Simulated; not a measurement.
# Fe4Dy, r2SCAN: a self-consistent calculation at fixed positions

Program: an electronic-structure code (development build), plane waves with its own PAW datasets. The cell is a crystal's, with a point defect. It was generated, and needn't be a real material.

## Input

Lengths are in Å, energies in eV and positions fractional. Keys for the starting density, mixing and convergence are left out.

```yaml
crystal:
  lattice:
    - [2.506952, 4.310709, -0.019484]
    - [-2.477045, 4.293442, -0.035242]
    - [0.013185, -0.026437, 4.209183]
  atoms:
    - { symbol: Fe, position: [0.329533, 0.347113, 0.032085] }
    - { symbol: Fe, position: [0.63177, 0.750062, 0.955793] }
    - { symbol: Fe, position: [0.431279, 0.521062, 0.476513] }
    - { symbol: Fe, position: [0.476508, 0.979756, 0.528718] }
    - { symbol: Dy, position: [0.93717, 0.057888, 0.018839] }
kpoints:
  mp_grid: { grid: [4, 4, 4], shift: [0.5, 0.5, 0.5] }
magnetization:
  spin_polarized: false
scf:
  occupations: { method: fermi_dirac, width: 0.0141 }
  lower_state_search: standard
hamiltonian:
  pseudopotentials: { kind: paw }
  xc: r2scan
basis:
  ecutwfc: 500
```

## Result

- Free energy: -28549.8041 eV per cell, -5709.9608 eV per atom (its zero depends on the PAW datasets)
- Energy extrapolated to zero smearing: -28549.7982 eV per cell
- Valence electrons: 84
- k-points at the start of the run: 32
- Spin: not polarised

Electrons near each atom are the smooth valence density's integral over a sphere (radii in Å: Fe 1.40, Dy 1.40). The spheres may overlap, only waves up to 11 Å⁻¹ are summed, and the values aren't ionic charges.

| Atom | Electrons |
|---|---|
| Fe 1 | 15.75 |
| Fe 2 | 15.85 |
| Fe 3 | 15.64 |
| Fe 4 | 15.87 |
| Dy 5 | 17.88 |

Long-wave Fourier components of the smooth valence density, as its integral over the cell times exp(-iG·r), in electrons:

| h k l | d, Å | Re | Im |
|---|---|---|---|
| 1 0 0 | 4.326 | -26.8 | -3.53 |
| 1 1 0 | 4.302 | -0.55 | 3.78 |
| 0 1 0 | 4.300 | 6.76 | 0.40 |
| 0 0 1 | 4.209 | 14.8 | -0.40 |
| 1 1 -1 | 3.028 | -5.82 | 9.22 |
| 0 1 -1 | 3.026 | 11.1 | -9.30 |
| 1 0 -1 | 3.018 | 24.3 | 12.4 |
| 1 0 1 | 3.015 | 15.9 | 6.56 |
| 0 1 1 | 2.990 | -0.14 | -1.90 |
| 1 1 1 | 2.990 | 4.78 | -3.63 |
| 2 1 0 | 2.493 | 31.5 | 0.57 |
| 1 -1 0 | 2.492 | 23.6 | 20.6 |
| 1 2 0 | 2.478 | 7.76 | -18.2 |
| 2 0 0 | 2.163 | 15.6 | 14.7 |

This state isn't known to be the ground state.
